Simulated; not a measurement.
# Se8Ga2Sc3F, PBE: a self-consistent calculation at fixed positions

Program: an electronic-structure code (development build), plane waves with its own PAW datasets. The cell is a known structure type with other elements put in, at an estimated volume. It was generated, and needn't be a real material.

## Input

Lengths are in Å, energies in eV and positions fractional. Keys for the starting density, mixing and convergence are left out.

```yaml
crystal:
  lattice:
    - [7.920586, 0.0, 0.0]
    - [-3.960293, 6.859429, 0.0]
    - [0.0, 0.0, 6.38368]
  atoms:
    - { symbol: Se, position: [0.33333, 0.66667, 0.76685] }
    - { symbol: Se, position: [0.66667, 0.33333, 0.23315] }
    - { symbol: Se, position: [0.65026, 0.82513, 0.23565] }
    - { symbol: Se, position: [0.17487, 0.82513, 0.23565] }
    - { symbol: Se, position: [0.17487, 0.34974, 0.23565] }
    - { symbol: Se, position: [0.82513, 0.65026, 0.76435] }
    - { symbol: Se, position: [0.82513, 0.17487, 0.76435] }
    - { symbol: Se, position: [0.34974, 0.17487, 0.76435] }
    - { symbol: Ga, position: [0.33333, 0.66667, 0.39265] }
    - { symbol: Ga, position: [0.66667, 0.33333, 0.60735] }
    - { symbol: Sc, position: [0.5, 0.0, 0.0] }
    - { symbol: Sc, position: [0.0, 0.5, 0.0] }
    - { symbol: Sc, position: [0.5, 0.5, 0.0] }
    - { symbol: F, position: [0.0, 0.0, 0.5] }
kpoints:
  mp_grid: { grid: [3, 3, 3], shift: [0.0, 0.0, 0.5] }
magnetization:
  spin_polarized: false
scf:
  occupations: { method: fermi_dirac, width: 0.0143 }
  lower_state_search: "off"
hamiltonian:
  pseudopotentials: { kind: paw }
  xc: pbe
basis:
  ecutwfc: 420
```

## Result

- Free energy: -58546.6888 eV per cell, -4181.9063 eV per atom (its zero depends on the PAW datasets)
- Energy extrapolated to zero smearing: -58546.6781 eV per cell
- Valence electrons: 194
- k-points at the start of the run: 7
- Spin: not polarised

Electrons near each atom are the smooth valence density's integral over a sphere (radii in Å: Se 1.40, Ga 1.40, Sc 1.40, F 0.96). The spheres may overlap, only waves up to 11 Å⁻¹ are summed, and the values aren't ionic charges.

| Atom | Electrons |
|---|---|
| Se 1 | 15.13 |
| Se 2 | 15.13 |
| Se 3 | 15.01 |
| Se 4 | 15.01 |
| Se 5 | 15.01 |
| Se 6 | 15.01 |
| Se 7 | 15.01 |
| Se 8 | 15.01 |
| Ga 9 | 12.25 |
| Ga 10 | 12.25 |
| Sc 11 | 9.56 |
| Sc 12 | 9.56 |
| Sc 13 | 9.56 |
| F 14 | 6.50 |

Long-wave Fourier components of the smooth valence density, as its integral over the cell times exp(-iG·r), in electrons:

| h k l | d, Å | Re | Im |
|---|---|---|---|
| 1 0 0 | 6.859 | -19.8 | 0.00 |
| 1 -1 0 | 6.859 | -19.8 | 0.00 |
| 0 1 0 | 6.859 | -19.8 | 0.00 |
| 0 0 1 | 6.384 | 14.0 | 0.00 |
| 0 1 1 | 4.673 | 7.60 | 0.00 |
| 0 1 -1 | 4.673 | -21.7 | 0.00 |
| 1 0 1 | 4.673 | -21.7 | 0.00 |
| 1 0 -1 | 4.673 | 7.60 | 0.00 |
| 1 -1 1 | 4.673 | 7.60 | 0.00 |
| 1 -1 -1 | 4.673 | -21.7 | 0.00 |
| 2 -1 0 | 3.960 | 19.6 | 0.00 |
| 1 1 0 | 3.960 | 19.6 | 0.00 |
| 1 -2 0 | 3.960 | 19.6 | 0.00 |
| 2 0 0 | 3.430 | -29.8 | 0.00 |

This state isn't known to be the ground state.
